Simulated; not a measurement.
# TaN, PBE with spin-orbit coupling: a self-consistent calculation at fixed positions

Program: an electronic-structure code (development build), plane waves with its own PAW datasets. The cell is a known structure type with other elements put in, then strained and with its atoms displaced. It was generated, and needn't be a real material.

## Input

Lengths are in Å, energies in eV and positions fractional. Keys for the starting density, mixing and convergence are left out.

```yaml
crystal:
  lattice:
    - [-0.031126, 2.093467, 2.07906]
    - [2.026173, 0.000491, 2.047442]
    - [2.055883, 2.09156, -0.029219]
  atoms:
    - { symbol: Ta, position: [0.472925, 0.461055, 0.545272] }
    - { symbol: "N", position: [0.006333, 0.957863, 0.966801] }
kpoints:
  mp_grid: { grid: [7, 7, 7], shift: [0.5, 0.5, 0.5] }
magnetization:
  noncollinear: true
  spin_orbit: true
scf:
  occupations: { method: fermi_dirac }
hamiltonian:
  pseudopotentials: { kind: paw_fr }
  xc: pbe
basis:
  ecutwfc: 420
```

## Result

- Free energy: -10339.1173 eV per cell, -5169.5586 eV per atom (its zero depends on the PAW datasets)
- Energy extrapolated to zero smearing: -10339.1042 eV per cell
- Valence electrons: 18
- k-points at the start of the run: 172
- Spin: spinor wavefunctions, with every site's spin moment under 0.01 μB

Electrons near each atom are the smooth valence density's integral over a sphere (radii in Å: Ta 1.40, N 1.02). The spheres may overlap, only waves up to 11 Å⁻¹ are summed, and the values aren't ionic charges.

| Atom | Electrons |
|---|---|
| Ta 1 | 12.56 |
| N 2 | 5.50 |

Long-wave Fourier components of the smooth valence density, as its integral over the cell times exp(-iG·r), in electrons:

| h k l | d, Å | Re | Im |
|---|---|---|---|
| 1 0 0 | 2.421 | -2.10 | -0.97 |
| 0 0 1 | 2.418 | -2.03 | 2.01 |
| 1 1 1 | 2.373 | -2.28 | 0.55 |
| 0 1 0 | 2.372 | -2.01 | -0.45 |
| 1 0 1 | 2.092 | 6.08 | -0.05 |
| 1 1 0 | 2.077 | 5.66 | 2.03 |
| 0 1 1 | 2.056 | 5.66 | 0.87 |
| 1 0 -1 | 1.483 | 2.37 | 0.33 |
| 2 1 1 | 1.475 | 2.37 | 0.84 |
| 0 1 -1 | 1.473 | 2.32 | 0.76 |
| 1 -1 0 | 1.467 | 2.38 | -0.44 |
| 1 1 2 | 1.466 | 2.20 | 0.46 |
| 1 2 1 | 1.440 | 1.94 | 1.13 |
| 2 1 0 | 1.263 | 0.03 | -0.25 |

This state isn't known to be the ground state.
